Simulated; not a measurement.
# Si2ThPt2, r2SCAN: a self-consistent calculation at fixed positions

Program: an electronic-structure code (development build), plane waves with its own PAW datasets. The cell is a known structure type with other elements put in, at an estimated volume. It was generated, and needn't be a real material.

## Input

Lengths are in Å, energies in eV and positions fractional. Keys for the starting density, mixing and convergence are left out.

```yaml
crystal:
  lattice:
    - [0.0, 4.214539, 0.0]
    - [4.214539, 0.0, 0.0]
    - [2.107269, 2.107269, -5.114163]
  atoms:
    - { symbol: Si, position: [0.37, 0.37, 0.26] }
    - { symbol: Si, position: [0.63, 0.63, 0.74] }
    - { symbol: Th, position: [0.0, 0.0, 0.0] }
    - { symbol: Pt, position: [0.75, 0.25, 0.5] }
    - { symbol: Pt, position: [0.25, 0.75, 0.5] }
kpoints:
  mp_grid: { grid: [5, 5, 4], shift: [0.0, 0.0, 0.5] }
magnetization:
  spin_polarized: false
scf:
  occupations: { method: fermi_dirac }
  lower_state_search: "off"
hamiltonian:
  pseudopotentials: { kind: paw }
  xc: r2scan
basis:
  ecutwfc: 500
```

## Result

- Free energy: -39601.4722 eV per cell, -7920.2944 eV per atom (its zero depends on the PAW datasets)
- Energy extrapolated to zero smearing: -39601.4270 eV per cell
- Valence electrons: 56
- k-points at the start of the run: 30
- Spin: not polarised

Electrons near each atom are the smooth valence density's integral over a sphere (radii in Å: Si 1.40, Th 1.40, Pt 1.40). The spheres may overlap, only waves up to 11 Å⁻¹ are summed, and the values aren't ionic charges.

| Atom | Electrons |
|---|---|
| Si 1 | 3.79 |
| Si 2 | 3.79 |
| Th 3 | 8.46 |
| Pt 4 | 17.32 |
| Pt 5 | 17.32 |

Long-wave Fourier components of the smooth valence density, as its integral over the cell times exp(-iG·r), in electrons:

| h k l | d, Å | Re | Im |
|---|---|---|---|
| 0 0 1 | 5.114 | -22.5 | 0.00 |
| 0 1 1 | 3.897 | 3.23 | 0.00 |
| 1 0 1 | 3.897 | 3.23 | 0.00 |
| 0 1 0 | 3.897 | 3.23 | 0.00 |
| 1 0 0 | 3.897 | 3.23 | 0.00 |
| 1 1 1 | 2.980 | -16.0 | 0.00 |
| 1 -1 0 | 2.980 | -16.0 | 0.00 |
| 0 1 2 | 2.651 | 3.84 | 0.00 |
| 0 1 -1 | 2.651 | 3.85 | 0.00 |
| 1 0 2 | 2.651 | 3.84 | 0.00 |
| 1 0 -1 | 2.651 | 3.85 | 0.00 |
| 1 1 2 | 2.575 | 21.0 | 0.00 |
| 1 1 0 | 2.575 | 21.0 | 0.00 |
| 1 -1 1 | 2.575 | 21.0 | 0.00 |

This state isn't known to be the ground state.
